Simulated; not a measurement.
# K2LaF6Mo, r2SCAN: a self-consistent calculation at fixed positions

Program: an electronic-structure code (development build), plane waves with its own PAW datasets. The cell is a known structure type with other elements put in, then strained and with its atoms displaced. It was generated, and needn't be a real material.

## Input

Lengths are in Å, energies in eV and positions fractional. Keys for the starting density, mixing and convergence are left out.

```yaml
crystal:
  lattice:
    - [-0.07303, 4.396154, 4.433043]
    - [4.411917, -0.032104, 4.392116]
    - [4.364494, 4.307806, 0.015319]
  atoms:
    - { symbol: K, position: [0.241218, 0.263963, 0.240525] }
    - { symbol: K, position: [0.764017, 0.743378, 0.746956] }
    - { symbol: La, position: [0.495563, 0.504415, 0.497086] }
    - { symbol: F, position: [0.755246, 0.245356, 0.236324] }
    - { symbol: F, position: [0.24413, 0.757113, 0.230438] }
    - { symbol: F, position: [0.239263, 0.767286, 0.75807] }
    - { symbol: F, position: [0.75719, 0.236346, 0.760335] }
    - { symbol: F, position: [0.228069, 0.240108, 0.76564] }
    - { symbol: F, position: [0.750569, 0.746722, 0.241748] }
    - { symbol: Mo, position: [0.008833, 0.00052, 0.003761] }
kpoints:
  mp_grid: { grid: [4, 4, 4], shift: [0.5, 0.0, 0.0] }
magnetization:
  spin_polarized: false
scf:
  occupations: { method: fermi_dirac, width: 0.0247 }
  lower_state_search: "off"
hamiltonian:
  pseudopotentials: { kind: paw }
  xc: r2scan
total_charge: 2
basis:
  ecutwfc: 500
```

## Result

- Free energy: -19202.7738 eV per cell, -1920.2774 eV per atom (its zero depends on the PAW datasets)
- Energy extrapolated to zero smearing: -19202.7431 eV per cell
- Valence electrons: 83
- k-points at the start of the run: 32
- Spin: not polarised

Electrons near each atom are the smooth valence density's integral over a sphere (radii in Å: K 1.40, La 1.40, F 0.96, Mo 1.40). The spheres may overlap, only waves up to 11 Å⁻¹ are summed, and the values aren't ionic charges.

| Atom | Electrons |
|---|---|
| K 1 | 7.76 |
| K 2 | 7.76 |
| La 3 | 8.21 |
| F 4 | 6.73 |
| F 5 | 6.75 |
| F 6 | 6.72 |
| F 7 | 6.72 |
| F 8 | 6.74 |
| F 9 | 6.73 |
| Mo 10 | 12.35 |

Long-wave Fourier components of the smooth valence density, as its integral over the cell times exp(-iG·r), in electrons:

| h k l | d, Å | Re | Im |
|---|---|---|---|
| 1 0 0 | 5.157 | 6.69 | -0.69 |
| 0 1 0 | 5.094 | 4.70 | 0.17 |
| 1 1 1 | 5.045 | 5.41 | -0.90 |
| 0 0 1 | 5.021 | 6.95 | -0.33 |
| 0 1 1 | 4.423 | 16.1 | 0.60 |
| 1 1 0 | 4.405 | 16.1 | -1.52 |
| 1 0 1 | 4.367 | 16.1 | -0.10 |
| 1 -1 0 | 3.151 | 11.6 | -0.18 |
| 1 0 -1 | 3.130 | 11.6 | -2.17 |
| 2 1 1 | 3.121 | 11.5 | -3.10 |
| 1 2 1 | 3.112 | 11.5 | -1.15 |
| 0 1 -1 | 3.082 | 11.3 | -1.95 |
| 1 1 2 | 3.066 | 11.2 | -0.54 |
| 1 -1 -1 | 2.691 | 1.87 | -0.31 |

This state isn't known to be the ground state.
